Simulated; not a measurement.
# Ca5S5PrB, PBE: a self-consistent calculation at fixed positions

Program: an electronic-structure code (development build), plane waves with its own PAW datasets. The cell is a stack of two films. It was generated, and needn't be a real material.

## Input

Lengths are in Å, energies in eV and positions fractional. Keys for the starting density, mixing and convergence are left out.

```yaml
crystal:
  lattice:
    - [3.92849, 0.10338, 0.021662]
    - [2.053775, 3.41837, -0.037703]
    - [0.11522, -0.298091, 20.404305]
  atoms:
    - { symbol: Ca, position: [0.961998, 0.79359, 0.043278] }
    - { symbol: Ca, position: [0.299267, 0.160726, 0.199253] }
    - { symbol: Ca, position: [0.586153, 0.53971, 0.357818] }
    - { symbol: Ca, position: [0.947684, 0.804539, 0.533386] }
    - { symbol: Ca, position: [0.301467, 0.148828, 0.701454] }
    - { symbol: S, position: [0.733316, 0.370375, 0.120948] }
    - { symbol: S, position: [0.999047, 0.79413, 0.298169] }
    - { symbol: S, position: [0.362652, 0.050606, 0.448205] }
    - { symbol: S, position: [0.589778, 0.402054, 0.626225] }
    - { symbol: S, position: [0.06275, 0.793876, 0.781165] }
    - { symbol: Pr, position: [0.894993, 0.319724, 0.893598] }
    - { symbol: B, position: [0.500596, 0.953955, 0.967844] }
kpoints:
  mp_grid: { grid: [5, 5, 1], shift: [0.5, 0.0, 0.0] }
magnetization:
  spin_polarized: false
scf:
  occupations: { method: fermi_dirac }
  lower_state_search: "off"
hamiltonian:
  pseudopotentials: { kind: paw }
  xc: pbe
basis:
  ecutwfc: 420
```

## Result

- Free energy: -20701.1571 eV per cell, -1725.0964 eV per atom (its zero depends on the PAW datasets)
- Energy extrapolated to zero smearing: -20700.9701 eV per cell
- Valence electrons: 96
- k-points at the start of the run: 13
- Spin: not polarised

Electrons near each atom are the smooth valence density's integral over a sphere (radii in Å: Ca 1.40, S 1.32, Pr 1.40, B 1.15). The spheres may overlap, only waves up to 11 Å⁻¹ are summed, and the values aren't ionic charges.

| Atom | Electrons |
|---|---|
| Ca 1 | 8.70 |
| Ca 2 | 8.50 |
| Ca 3 | 8.78 |
| Ca 4 | 8.47 |
| Ca 5 | 8.63 |
| S 6 | 5.49 |
| S 7 | 5.50 |
| S 8 | 5.41 |
| S 9 | 5.45 |
| S 10 | 5.33 |
| Pr 11 | 10.39 |
| B 12 | 2.56 |

Long-wave Fourier components of the smooth valence density, as its integral over the cell times exp(-iG·r), in electrons:

| h k l | d, Å | Re | Im |
|---|---|---|---|
| 0 0 1 | 20.397 | 0.60 | -1.32 |
| 0 0 2 | 10.198 | -0.35 | -0.17 |
| 0 0 3 | 6.799 | 2.97 | 0.01 |
| 0 0 4 | 5.099 | -3.02 | 1.40 |
| 0 0 5 | 4.079 | -7.83 | 4.21 |
| 1 1 0 | 3.470 | -1.35 | -0.18 |
| 1 1 -1 | 3.424 | -0.66 | -2.91 |
| 1 1 1 | 3.419 | -1.04 | -3.41 |
| 0 0 6 | 3.400 | 3.21 | -16.2 |
| 0 1 0 | 3.362 | 3.59 | -1.27 |
| 0 1 -1 | 3.333 | -4.24 | -7.23 |
| 1 0 0 | 3.313 | 7.02 | 0.11 |
| 0 1 1 | 3.302 | 4.12 | -2.40 |
| 1 1 -2 | 3.290 | -7.61 | 0.92 |

This state isn't known to be the ground state.
